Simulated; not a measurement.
# Na4Fe4Sn2, r2SCAN: a self-consistent calculation at fixed positions

Program: an electronic-structure code (development build), plane waves with its own PAW datasets. The cell is a known structure type with other elements put in, at an estimated volume. It was generated, and needn't be a real material.

## Input

Lengths are in Å, energies in eV and positions fractional. Keys for the starting density, mixing and convergence are left out.

```yaml
crystal:
  lattice:
    - [7.161875, 0.0, 0.0]
    - [0.0, 7.161875, 0.0]
    - [0.0, 0.0, 3.382651]
  atoms:
    - { symbol: Na, position: [0.1696, 0.6696, 0.5] }
    - { symbol: Na, position: [0.3304, 0.1696, 0.5] }
    - { symbol: Na, position: [0.8304, 0.3304, 0.5] }
    - { symbol: Na, position: [0.6696, 0.8304, 0.5] }
    - { symbol: Fe, position: [0.3678, 0.8678, 0.0] }
    - { symbol: Fe, position: [0.1322, 0.3678, 0.0] }
    - { symbol: Fe, position: [0.6322, 0.1322, 0.0] }
    - { symbol: Fe, position: [0.8678, 0.6322, 0.0] }
    - { symbol: Sn, position: [0.0, 0.0, 0.0] }
    - { symbol: Sn, position: [0.5, 0.5, 0.0] }
kpoints:
  mp_grid: { grid: [3, 3, 5], shift: [0.5, 0.5, 0.5] }
magnetization:
  spin_polarized: false
scf:
  occupations: { method: fermi_dirac, width: 0.056 }
  lower_state_search: "off"
hamiltonian:
  pseudopotentials: { kind: paw }
  xc: r2scan
basis:
  ecutwfc: 500
```

## Result

- Free energy: -35961.7366 eV per cell, -3596.1737 eV per atom (its zero depends on the PAW datasets)
- Energy extrapolated to zero smearing: -35961.6314 eV per cell
- Valence electrons: 128
- k-points at the start of the run: 9
- Spin: not polarised

Electrons near each atom are the smooth valence density's integral over a sphere (radii in Å: Na 1.40, Fe 1.40, Sn 1.40). The spheres may overlap, only waves up to 11 Å⁻¹ are summed, and the values aren't ionic charges.

| Atom | Electrons |
|---|---|
| Na 1 | 8.63 |
| Na 2 | 8.63 |
| Na 3 | 8.63 |
| Na 4 | 8.63 |
| Fe 5 | 15.36 |
| Fe 6 | 15.36 |
| Fe 7 | 15.36 |
| Fe 8 | 15.36 |
| Sn 9 | 12.29 |
| Sn 10 | 12.29 |

Long-wave Fourier components of the smooth valence density, as its integral over the cell times exp(-iG·r), in electrons:

| h k l | d, Å | Re | Im |
|---|---|---|---|
| 1 1 0 | 5.064 | -10.6 | 0.00 |
| 1 -1 0 | 5.064 | -10.6 | 0.00 |
| 0 2 0 | 3.581 | -0.93 | 0.00 |
| 2 0 0 | 3.581 | -0.93 | 0.00 |
| 0 0 1 | 3.383 | 38.9 | 0.00 |
| 1 2 0 | 3.203 | 14.6 | 0.00 |
| 1 -2 0 | 3.203 | -14.6 | 0.00 |
| 2 1 0 | 3.203 | -14.6 | 0.00 |
| 2 -1 0 | 3.203 | 14.6 | 0.00 |
| 1 1 1 | 2.813 | 1.49 | 0.00 |
| 1 1 -1 | 2.813 | 1.49 | 0.00 |
| 1 -1 1 | 2.813 | 1.49 | 0.00 |
| 1 -1 -1 | 2.813 | 1.49 | 0.00 |
| 2 2 0 | 2.532 | 20.8 | 0.00 |

This state isn't known to be the ground state.
